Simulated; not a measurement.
# Yb3Li3Cl3, r2SCAN +U: a self-consistent calculation at fixed positions

Program: an electronic-structure code (development build), plane waves with its own PAW datasets. The cell is a known structure type with other elements put in, at an estimated volume. It was generated, and needn't be a real material.

## Input

Lengths are in Å, energies in eV and positions fractional. Keys for the starting density, mixing and convergence are left out.

```yaml
crystal:
  lattice:
    - [2.39894383, 4.1550907, 0.0]
    - [-2.39894383, 4.1550907, 0.0]
    - [0.0, 0.0, 10.65427806]
  atoms:
    - { symbol: Yb, position: [0.0, 0.0, 0.3334], spin: 1.0 }
    - { symbol: Yb, position: [0.0, 0.0, 0.6666], spin: 1.0 }
    - { symbol: Yb, position: [0.0, 0.0, 0.0], spin: 1.0 }
    - { symbol: Li, position: [0.3333, 0.3334, 0.196] }
    - { symbol: Li, position: [0.3334, 0.3333, 0.804] }
    - { symbol: Li, position: [0.6667, 0.6666, 0.5] }
    - { symbol: Cl, position: [0.6667, 0.6666, 0.1544] }
    - { symbol: Cl, position: [0.6666, 0.6667, 0.8456] }
    - { symbol: Cl, position: [0.3333, 0.3334, 0.5] }
kpoints:
  mp_grid: { grid: [4, 4, 2], shift: [0.0, 0.0, 0.0] }
magnetization:
  spin_polarized: true
scf:
  occupations: { method: fermi_dirac }
hamiltonian:
  pseudopotentials: { kind: paw }
  xc: r2scan
  hubbard:
    projectors: all-electron-ortho-atomic
    sites: [{ species: Yb, l: f, u_eff: 5.24 }]
basis:
  ecutwfc: 500
```

## Result

- Free energy: -45287.7938 eV per cell, -5031.9771 eV per atom (its zero depends on the PAW datasets)
- Energy extrapolated to zero smearing: -45287.7309 eV per cell
- Valence electrons: 102
- k-points at the start of the run: 20
- Spin: collinear
- Total spin moment of the cell: about 2.2 μB

Electrons near each atom are the smooth valence density's integral over a sphere (radii in Å: Yb 1.40, Li 1.40, Cl 1.28). The spheres may overlap, only waves up to 11 Å⁻¹ are summed, and the values aren't ionic charges. The spin moments are the program's own, from other spheres that don't overlap.

| Atom | Electrons | Spin moment, μB |
|---|---|---|
| Yb 1 | 22.09 | 0.11 |
| Yb 2 | 22.09 | 0.11 |
| Yb 3 | 22.03 | 0.03 |
| Li 4 | 2.52 | 0.13 |
| Li 5 | 2.52 | 0.13 |
| Li 6 | 2.56 | 0.16 |
| Cl 7 | 6.20 | 0.07 |
| Cl 8 | 6.20 | 0.07 |
| Cl 9 | 6.18 | 0.08 |

Long-wave Fourier components of the smooth valence density, as its integral over the cell times exp(-iG·r), in electrons:

| h k l | d, Å | Re | Im |
|---|---|---|---|
| 0 0 1 | 10.654 | -0.09 | 0.00 |
| 0 0 2 | 5.327 | 0.32 | 0.00 |
| 0 1 0 | 4.155 | 47.2 | 2.41 |
| 1 0 0 | 4.155 | 47.2 | 2.41 |
| 1 1 0 | 4.155 | 47.2 | -2.41 |
| 0 1 1 | 3.871 | 0.00 | 5.51 |
| 0 1 -1 | 3.871 | 0.00 | 5.51 |
| 1 0 1 | 3.871 | 0.00 | 5.51 |
| 1 0 -1 | 3.871 | -0.01 | 5.51 |
| 1 1 1 | 3.871 | 0.00 | -5.51 |
| 1 1 -1 | 3.871 | 0.00 | -5.51 |
| 0 0 3 | 3.551 | 36.1 | 0.00 |
| 0 1 2 | 3.276 | -0.04 | -1.73 |
| 0 1 -2 | 3.276 | -0.04 | -1.74 |

This state isn't known to be the ground state.
